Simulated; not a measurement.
# Fe2O2, PBE +U: a self-consistent calculation at fixed positions

Program: an electronic-structure code (development build), plane waves with its own PAW datasets. The cell is a known structure type with other elements put in, at an estimated volume. It was generated, and needn't be a real material.

## Input

Lengths are in Å, energies in eV and positions fractional. Keys for the starting density, mixing and convergence are left out.

```yaml
crystal:
  lattice:
    - [4.34301457, 2.17150728, 2.17150728]
    - [2.17150728, 4.34301457, 2.17150728]
    - [2.17150728, 2.17150728, 4.34301457]
  atoms:
    - { symbol: Fe, position: [0.0, 0.0, 0.0], spin: 4.0 }
    - { symbol: Fe, position: [0.5, 0.5, 0.5], spin: 4.0 }
    - { symbol: O, position: [0.25, 0.25, 0.25] }
    - { symbol: O, position: [0.75, 0.75, 0.75] }
kpoints:
  mp_grid: { grid: [7, 7, 7], shift: [0.5, 0.5, 0.5] }
magnetization:
  spin_polarized: true
scf:
  occupations: { method: fermi_dirac, width: 0.0937 }
  lower_state_search: full
hamiltonian:
  pseudopotentials: { kind: paw }
  xc: pbe
  hubbard:
    projectors: all-electron-ortho-atomic
    sites: [{ species: Fe, l: d, u_eff: 3.48 }]
basis:
  ecutwfc: 420
```

## Result

- Free energy: -10092.2609 eV per cell, -2523.0652 eV per atom (its zero depends on the PAW datasets)
- Energy extrapolated to zero smearing: -10092.2609 eV per cell
- Valence electrons: 44
- k-points at the start of the run: 172 (the crystal's symmetry wasn't imposed)
- Spin: collinear
- Total spin moment of the cell: about 0.0 μB

Electrons near each atom are the smooth valence density's integral over a sphere (radii in Å: Fe 1.40, O 0.95). The spheres may overlap, only waves up to 11 Å⁻¹ are summed, and the values aren't ionic charges. The spin moments are the program's own, from other spheres that don't overlap.

| Atom | Electrons | Spin moment, μB |
|---|---|---|
| Fe 1 | 15.38 | -3.42 |
| Fe 2 | 15.38 | 3.42 |
| O 3 | 5.72 | 0.00 |
| O 4 | 5.72 | 0.00 |

Long-wave Fourier components of the smooth valence density, as its integral over the cell times exp(-iG·r), in electrons:

| h k l | d, Å | Re | Im |
|---|---|---|---|
| 0 1 1 | 2.507 | 12.4 | 0.00 |
| 1 0 1 | 2.507 | 12.5 | 0.00 |
| 1 1 0 | 2.507 | 12.5 | 0.00 |
| 2 2 2 | 2.507 | 12.6 | 0.00 |
| 1 1 2 | 2.171 | 24.9 | 0.00 |
| 1 2 1 | 2.171 | 24.9 | 0.00 |
| 2 1 1 | 2.171 | 25.0 | 0.00 |
| 2 1 2 | 1.993 | -0.20 | 0.00 |
| 2 2 1 | 1.993 | 0.20 | 0.00 |
| 2 2 3 | 1.672 | -0.26 | 0.00 |
| 2 3 2 | 1.672 | 0.26 | 0.00 |
| 0 1 -1 | 1.536 | 16.2 | 0.00 |
| 1 0 -1 | 1.536 | 16.0 | 0.00 |
| 1 -1 0 | 1.536 | 16.0 | 0.00 |

This state isn't known to be the ground state.
